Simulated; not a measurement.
# RbHg, PBE: a self-consistent calculation at fixed positions

Program: an electronic-structure code (development build), plane waves with its own PAW datasets. The cell is a known structure type with other elements put in, then strained and with its atoms displaced. It was generated, and needn't be a real material.

## Input

Lengths are in Å, energies in eV and positions fractional. Keys for the starting density, mixing and convergence are left out.

```yaml
crystal:
  lattice:
    - [3.905722, 0.051685, -0.000896]
    - [0.051685, 3.738208, -0.022747]
    - [-0.000942, -0.023928, 4.034076]
  atoms:
    - { symbol: Rb, position: [0.5112, 0.478224, 0.519959] }
    - { symbol: Hg, position: [0.002344, 0.978259, 0.0263] }
kpoints:
  mp_grid: { grid: [5, 5, 5], shift: [0.0, 0.0, 0.0] }
magnetization:
  spin_polarized: false
scf:
  occupations: { method: gaussian, width: 0.1677 }
  lower_state_search: "off"
hamiltonian:
  pseudopotentials: { kind: paw }
  xc: pbe
basis:
  ecutwfc: 420
```

## Result

- Free energy: -17080.6647 eV per cell, -8540.3324 eV per atom (its zero depends on the PAW datasets)
- Energy extrapolated to zero smearing: -17080.6555 eV per cell
- Valence electrons: 29
- k-points at the start of the run: 63
- Spin: not polarised

Electrons near each atom are the smooth valence density's integral over a sphere (radii in Å: Rb 1.40, Hg 1.40). The spheres may overlap, only waves up to 11 Å⁻¹ are summed, and the values aren't ionic charges.

| Atom | Electrons |
|---|---|
| Rb 1 | 7.53 |
| Hg 2 | 18.60 |

Long-wave Fourier components of the smooth valence density, as its integral over the cell times exp(-iG·r), in electrons:

| h k l | d, Å | Re | Im |
|---|---|---|---|
| 0 0 1 | 4.034 | 9.48 | -1.81 |
| 1 0 0 | 3.905 | 9.54 | 0.16 |
| 0 1 0 | 3.737 | 9.27 | 1.27 |
| 1 0 -1 | 2.806 | 15.4 | 1.98 |
| 1 0 1 | 2.805 | 15.3 | -2.84 |
| 0 1 -1 | 2.758 | 14.6 | 4.40 |
| 1 1 0 | 2.737 | 15.1 | 1.64 |
| 0 1 1 | 2.725 | 15.1 | -0.29 |
| 1 -1 0 | 2.664 | 14.5 | -2.41 |
| 1 1 -1 | 2.274 | 6.37 | 2.14 |
| 1 1 1 | 2.256 | 6.65 | -0.25 |
| 1 -1 1 | 2.232 | 6.28 | -2.01 |
| 1 -1 -1 | 2.214 | 6.55 | 0.33 |
| 0 0 2 | 2.017 | 9.27 | -3.02 |

This state isn't known to be the ground state.
